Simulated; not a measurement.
# Tl2Na2, PBE: a self-consistent calculation at fixed positions

Program: an electronic-structure code (development build), plane waves with its own PAW datasets. The cell is strained, with displaced atoms. It was generated, and needn't be a real material.

## Input

Lengths are in Å, energies in eV and positions fractional. Keys for the starting density, mixing and convergence are left out.

```yaml
crystal:
  lattice:
    - [-0.088303, 3.682973, 3.730896]
    - [3.654833, 0.019545, 3.623048]
    - [3.745705, 3.665997, -0.071327]
  atoms:
    - { symbol: Tl, position: [0.533723, 0.436101, 0.494117] }
    - { symbol: Tl, position: [0.755636, 0.804033, 0.680704] }
    - { symbol: Na, position: [0.964718, 0.039249, 0.994479] }
    - { symbol: Na, position: [0.228663, 0.265982, 0.224793] }
kpoints:
  mp_grid: { grid: [4, 4, 4], shift: [0.0, 0.5, 0.0] }
magnetization:
  spin_polarized: false
scf:
  occupations: { method: fermi_dirac }
  lower_state_search: "off"
hamiltonian:
  pseudopotentials: { kind: paw }
  xc: pbe
basis:
  ecutwfc: 420
```

## Result

- Free energy: -25860.9751 eV per cell, -6465.2438 eV per atom (its zero depends on the PAW datasets)
- Energy extrapolated to zero smearing: -25860.9478 eV per cell
- Valence electrons: 44
- k-points at the start of the run: 32
- Spin: not polarised

Electrons near each atom are the smooth valence density's integral over a sphere (radii in Å: Tl 1.40, Na 1.40). The spheres may overlap, only waves up to 11 Å⁻¹ are summed, and the values aren't ionic charges.

| Atom | Electrons |
|---|---|
| Tl 1 | 11.38 |
| Tl 2 | 11.37 |
| Na 3 | 8.32 |
| Na 4 | 8.30 |

Long-wave Fourier components of the smooth valence density, as its integral over the cell times exp(-iG·r), in electrons:

| h k l | d, Å | Re | Im |
|---|---|---|---|
| 1 0 0 | 4.361 | -0.54 | 5.62 |
| 0 0 1 | 4.334 | -4.67 | 1.01 |
| 1 1 1 | 4.227 | -2.43 | -3.93 |
| 0 1 0 | 4.197 | 1.02 | -4.11 |
| 0 1 1 | 3.741 | -0.91 | 0.83 |
| 1 1 0 | 3.709 | 0.44 | 4.22 |
| 1 0 1 | 3.665 | 0.59 | -4.90 |
| 1 0 -1 | 2.700 | 23.8 | -3.22 |
| 2 1 1 | 2.620 | 23.6 | 3.67 |
| 1 1 2 | 2.619 | 22.8 | 6.70 |
| 1 -1 0 | 2.616 | 21.9 | 2.68 |
| 0 1 -1 | 2.594 | 21.4 | -5.28 |
| 1 2 1 | 2.573 | 22.2 | 0.88 |
| 1 -1 -1 | 2.282 | 0.45 | 6.42 |

This state isn't known to be the ground state.
